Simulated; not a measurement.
# C6Sc2Al6, r2SCAN: a self-consistent calculation at fixed positions

Program: an electronic-structure code (development build), plane waves with its own PAW datasets. The cell is strained, with displaced atoms. It was generated, and needn't be a real material.

## Input

Lengths are in Å, energies in eV and positions fractional. Keys for the starting density, mixing and convergence are left out.

```yaml
crystal:
  lattice:
    - [3.339099, -0.001938, -0.002892]
    - [-1.671228, 2.889149, 0.0024]
    - [-0.014462, 0.005508, 16.687798]
  atoms:
    - { symbol: C, position: [0.320534, 0.655039, 0.24974] }
    - { symbol: C, position: [0.646494, 0.342739, 0.74816] }
    - { symbol: C, position: [0.311782, 0.652089, 0.58881] }
    - { symbol: C, position: [0.653689, 0.331594, 0.08856] }
    - { symbol: C, position: [0.358926, 0.68733, 0.915152] }
    - { symbol: C, position: [0.661173, 0.365667, 0.415493] }
    - { symbol: Sc, position: [0.041959, 0.021655, 0.99665] }
    - { symbol: Sc, position: [0.989429, 0.963298, 0.495998] }
    - { symbol: Al, position: [0.372237, 0.696685, 0.130641] }
    - { symbol: Al, position: [0.65268, 0.34989, 0.632528] }
    - { symbol: Al, position: [0.297259, 0.638339, 0.375888] }
    - { symbol: Al, position: [0.654467, 0.354555, 0.876486] }
    - { symbol: Al, position: [0.329926, 0.651065, 0.753544] }
    - { symbol: Al, position: [0.667816, 0.336683, 0.247348] }
kpoints:
  mp_grid: { grid: [6, 6, 1], shift: [0.0, 0.0, 0.5] }
magnetization:
  spin_polarized: false
scf:
  occupations: { method: fermi_dirac }
  lower_state_search: "off"
hamiltonian:
  pseudopotentials: { kind: paw }
  xc: r2scan
basis:
  ecutwfc: 500
```

## Result

- Free energy: -9039.3872 eV per cell, -645.6705 eV per atom (its zero depends on the PAW datasets)
- Energy extrapolated to zero smearing: -9039.3791 eV per cell
- Valence electrons: 64
- k-points at the start of the run: 20
- Spin: not polarised

Electrons near each atom are the smooth valence density's integral over a sphere (radii in Å: C 1.06, Sc 1.40, Al 1.40). The spheres may overlap, only waves up to 11 Å⁻¹ are summed, and the values aren't ionic charges.

| Atom | Electrons |
|---|---|
| C 1 | 4.21 |
| C 2 | 4.23 |
| C 3 | 3.89 |
| C 4 | 3.92 |
| C 5 | 3.99 |
| C 6 | 4.00 |
| Sc 7 | 9.82 |
| Sc 8 | 9.83 |
| Al 9 | 2.97 |
| Al 10 | 2.97 |
| Al 11 | 2.91 |
| Al 12 | 2.92 |
| Al 13 | 3.06 |
| Al 14 | 3.04 |

Long-wave Fourier components of the smooth valence density, as its integral over the cell times exp(-iG·r), in electrons:

| h k l | d, Å | Re | Im |
|---|---|---|---|
| 0 0 1 | 16.688 | 0.09 | -0.02 |
| 0 0 2 | 8.344 | 14.3 | 0.62 |
| 0 0 3 | 5.563 | -0.05 | -0.14 |
| 0 0 4 | 4.172 | 12.6 | 2.43 |
| 0 0 5 | 3.338 | -0.02 | -0.21 |
| 1 -1 0 | 2.892 | 4.77 | -2.43 |
| 1 0 0 | 2.889 | 2.92 | -1.55 |
| 0 1 0 | 2.888 | 2.64 | 0.88 |
| 1 -1 -1 | 2.851 | -0.47 | 0.33 |
| 1 -1 1 | 2.849 | 0.20 | 0.72 |
| 1 0 -1 | 2.848 | -0.71 | -1.35 |
| 1 0 1 | 2.846 | -1.16 | -2.16 |
| 0 1 1 | 2.846 | 1.24 | -2.00 |
| 0 1 -1 | 2.846 | 0.71 | -2.27 |

This state isn't known to be the ground state.
